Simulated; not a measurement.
# Mg3Yb4O9, a composed functional +U: a self-consistent calculation at fixed positions

Program: an electronic-structure code (development build), plane waves with its own PAW datasets. The cell is a known structure type with other elements put in, at an estimated volume. It was generated, and needn't be a real material.

## Input

Lengths are in Å, energies in eV and positions fractional. Keys for the starting density, mixing and convergence are left out.

```yaml
crystal:
  lattice:
    - [5.564837, 0.0, 0.0]
    - [-2.782418, 4.819294, 0.0]
    - [0.0, -3.21286, 7.631922]
  atoms:
    - { symbol: Mg, position: [0.0, 0.0, 0.0] }
    - { symbol: Mg, position: [0.1691, 0.3382, 0.5073] }
    - { symbol: Mg, position: [0.5853, 0.1706, 0.7559] }
    - { symbol: Yb, position: [0.4404, 0.8808, 0.3212] }
    - { symbol: Yb, position: [0.876, 0.752, 0.628] }
    - { symbol: Yb, position: [0.7443, 0.4886, 0.2329] }
    - { symbol: Yb, position: [0.3154, 0.6308, 0.9462] }
    - { symbol: O, position: [0.179, 0.214, 0.783] }
    - { symbol: O, position: [0.569, 0.748, 0.783] }
    - { symbol: O, position: [0.035, 0.604, 0.783] }
    - { symbol: O, position: [0.119, 0.739, 0.45] }
    - { symbol: O, position: [0.711, 0.83, 0.45] }
    - { symbol: O, position: [0.62, 0.331, 0.45] }
    - { symbol: O, position: [0.078, 0.494, 0.126] }
    - { symbol: O, position: [0.632, 0.71, 0.126] }
    - { symbol: O, position: [0.416, 0.048, 0.126] }
kpoints:
  mp_grid: { grid: [4, 4, 3], shift: [0.0, 0.5, 0.5] }
magnetization:
  spin_polarized: false
scf:
  occupations: { method: fermi_dirac, width: 0.0916 }
hamiltonian:
  pseudopotentials: { kind: paw }
  xc:
    exchange: { pbe: { weight: 1.0, kappa: 0.555, mu: 0.1316 } }
    correlation: pbe
  hubbard:
    projectors: all-electron-ortho-atomic
    sites: [{ species: Yb, l: f, u_eff: 3.1 }]
basis:
  ecutwfc: 420
```

## Result

- Free energy: -65457.2313 eV per cell, -4091.0770 eV per atom (its zero depends on the PAW datasets)
- Energy extrapolated to zero smearing: -65456.9950 eV per cell
- Valence electrons: 180
- k-points at the start of the run: 24
- Spin: not polarised

Electrons near each atom are the smooth valence density's integral over a sphere (radii in Å: Mg 1.40, Yb 1.40, O 0.95). The spheres may overlap, only waves up to 11 Å⁻¹ are summed, and the values aren't ionic charges.

| Atom | Electrons |
|---|---|
| Mg 1 | 8.81 |
| Mg 2 | 8.55 |
| Mg 3 | 8.63 |
| Yb 4 | 23.01 |
| Yb 5 | 23.09 |
| Yb 6 | 22.83 |
| Yb 7 | 23.30 |
| O 8 | 5.69 |
| O 9 | 5.69 |
| O 10 | 5.69 |
| O 11 | 5.75 |
| O 12 | 5.75 |
| O 13 | 5.75 |
| O 14 | 5.75 |
| O 15 | 5.74 |
| O 16 | 5.74 |

Eigenvalues of the Hubbard occupation matrices (for one spin):

- Yb 4 4f: 0.85 0.93 0.93 0.98 0.99 0.99 0.99
- Yb 5 4f: 0.87 0.87 0.92 1.00 1.00 1.00 1.00
- Yb 6 4f: 0.81 0.95 0.95 0.99 0.99 0.99 0.99
- Yb 7 4f: 0.84 0.84 0.93 1.00 1.00 1.00 1.00

Long-wave Fourier components of the smooth valence density, as its integral over the cell times exp(-iG·r), in electrons:

| h k l | d, Å | Re | Im |
|---|---|---|---|
| 0 0 1 | 7.632 | -2.03 | -9.95 |
| 0 1 -1 | 4.716 | -10.1 | -5.67 |
| 1 0 0 | 4.716 | -10.1 | 5.67 |
| 1 -1 0 | 4.716 | -10.1 | -5.67 |
| 0 1 0 | 4.442 | -15.7 | 44.5 |
| 1 0 -1 | 4.442 | -15.7 | -44.5 |
| 1 -1 1 | 4.442 | -15.7 | 44.5 |
| 0 0 2 | 3.816 | -10.1 | 3.19 |
| 0 1 -2 | 3.687 | 3.50 | -2.51 |
| 1 0 1 | 3.687 | 3.50 | 2.51 |
| 1 -1 -1 | 3.687 | 3.50 | -2.51 |
| 0 1 1 | 3.320 | -8.54 | 2.56 |
| 1 0 -2 | 3.320 | -8.54 | -2.55 |
| 1 -1 2 | 3.320 | -8.54 | 2.56 |

This state isn't known to be the ground state.
